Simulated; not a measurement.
# SCa, r2SCAN: a self-consistent calculation at fixed positions

Program: an electronic-structure code (development build), plane waves with its own PAW datasets. The cell is a known structure type with other elements put in, at an estimated volume. It was generated, and needn't be a real material.

## Input

Lengths are in Å, energies in eV and positions fractional. Keys for the starting density, mixing and convergence are left out.

```yaml
crystal:
  lattice:
    - [0.0, 2.878901, 2.878901]
    - [2.878901, 0.0, 2.878901]
    - [2.878901, 2.878901, 0.0]
  atoms:
    - { symbol: S, position: [0.0, 0.0, 0.0] }
    - { symbol: Ca, position: [0.5, 0.5, 0.5] }
kpoints:
  mp_grid: { grid: [5, 5, 5], shift: [0.0, 0.0, 0.0] }
magnetization:
  spin_polarized: false
scf:
  occupations: { method: fermi_dirac }
  lower_state_search: "off"
hamiltonian:
  pseudopotentials: { kind: paw }
  xc: r2scan
basis:
  ecutwfc: 500
```

## Result

- Free energy: -2732.4006 eV per cell, -1366.2003 eV per atom (its zero depends on the PAW datasets)
- Energy extrapolated to zero smearing: -2732.4006 eV per cell
- Valence electrons: 16
- k-points at the start of the run: 10
- Spin: not polarised

Electrons near each atom are the smooth valence density's integral over a sphere (radii in Å: S 1.32, Ca 1.40). The spheres may overlap, only waves up to 11 Å⁻¹ are summed, and the values aren't ionic charges.

| Atom | Electrons |
|---|---|
| S 1 | 5.41 |
| Ca 2 | 8.40 |

Long-wave Fourier components of the smooth valence density, as its integral over the cell times exp(-iG·r), in electrons:

| h k l | d, Å | Re | Im |
|---|---|---|---|
| 0 0 1 | 3.324 | -2.86 | 0.00 |
| 0 1 0 | 3.324 | -2.86 | 0.00 |
| 1 0 0 | 3.324 | -2.86 | 0.00 |
| 1 1 1 | 3.324 | -2.86 | 0.00 |
| 0 1 1 | 2.879 | 7.92 | 0.00 |
| 1 0 1 | 2.879 | 7.92 | 0.00 |
| 1 1 0 | 2.879 | 7.92 | 0.00 |
| 0 1 -1 | 2.036 | 4.50 | 0.00 |
| 1 0 -1 | 2.036 | 4.50 | 0.00 |
| 1 1 2 | 2.036 | 4.50 | 0.00 |
| 1 2 1 | 2.036 | 4.50 | 0.00 |
| 1 -1 0 | 2.036 | 4.50 | 0.00 |
| 2 1 1 | 2.036 | 4.50 | 0.00 |
| 0 1 2 | 1.736 | -2.58 | 0.00 |

This state isn't known to be the ground state.
